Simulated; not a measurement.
# Li3BrO, PBE: a self-consistent calculation at fixed positions

Program: an electronic-structure code (development build), plane waves with its own PAW datasets. The cell matches entry 7223666 of the Crystallography Open Database, at 1.030 times its volume per atom.

## Input

Lengths are in Å, energies in eV and positions fractional. Keys for the starting density, mixing and convergence are left out.

```yaml
crystal:
  lattice:
    - [4.0966, 0.0, 0.0]
    - [0.0, 4.0966, 0.0]
    - [0.0, 0.0, 4.0966]
  atoms:
    - { symbol: Li, position: [0.5, 0.0, 0.0], spin: 0.2 }
    - { symbol: Li, position: [0.0, 0.5, 0.0], spin: 0.2 }
    - { symbol: Li, position: [0.0, 0.0, 0.5], spin: 0.2 }
    - { symbol: Br, position: [0.5, 0.5, 0.5], spin: 0.2 }
    - { symbol: O, position: [0.0, 0.0, 0.0], spin: 0.2 }
kpoints:
  mp_grid: { grid: [5, 5, 5], shift: [0.5, 0.5, 0.5] }
magnetization:
  spin_polarized: true
scf:
  occupations: { method: fermi_dirac, width: 0.0429 }
hamiltonian:
  pseudopotentials: { kind: paw }
  xc: pbe
basis:
  ecutwfc: 420
total_charge: 1.0
```

## Result

- Free energy: -3973.0209 eV per cell, -794.6042 eV per atom (its zero depends on the PAW datasets)
- Energy extrapolated to zero smearing: -3973.0109 eV per cell
- Valence electrons: 21
- k-points at the start of the run: 10
- Spin: collinear
- Total spin moment of the cell: about 1.0 μB

Electrons near each atom are the smooth valence density's integral over a sphere (radii in Å: Li 1.40, Br 1.40, O 0.95). The spheres may overlap, only waves up to 11 Å⁻¹ are summed, and the values aren't ionic charges. The spin moments are the program's own, from other spheres that don't overlap.

| Atom | Electrons | Spin moment, μB |
|---|---|---|
| Li 1 | 2.80 | 0.00 |
| Li 2 | 2.80 | 0.00 |
| Li 3 | 2.80 | 0.00 |
| Br 4 | 5.91 | 0.25 |
| O 5 | 5.44 | 0.62 |

Long-wave Fourier components of the smooth valence density, as its integral over the cell times exp(-iG·r), in electrons:

| h k l | d, Å | Re | Im |
|---|---|---|---|
| 0 0 1 | 4.097 | 3.05 | 0.00 |
| 0 1 0 | 4.097 | 3.05 | 0.00 |
| 1 0 0 | 4.097 | 3.05 | 0.00 |
| 0 1 1 | 2.897 | 5.20 | 0.00 |
| 0 1 -1 | 2.897 | 5.20 | 0.00 |
| 1 0 1 | 2.897 | 5.20 | 0.00 |
| 1 0 -1 | 2.897 | 5.20 | 0.00 |
| 1 1 0 | 2.897 | 5.20 | 0.00 |
| 1 -1 0 | 2.897 | 5.20 | 0.00 |
| 1 1 1 | 2.365 | -2.84 | 0.00 |
| 1 1 -1 | 2.365 | -2.84 | 0.00 |
| 1 -1 1 | 2.365 | -2.84 | 0.00 |
| 1 -1 -1 | 2.365 | -2.84 | 0.00 |
| 0 0 2 | 2.048 | 8.42 | 0.00 |

This state isn't known to be the ground state.
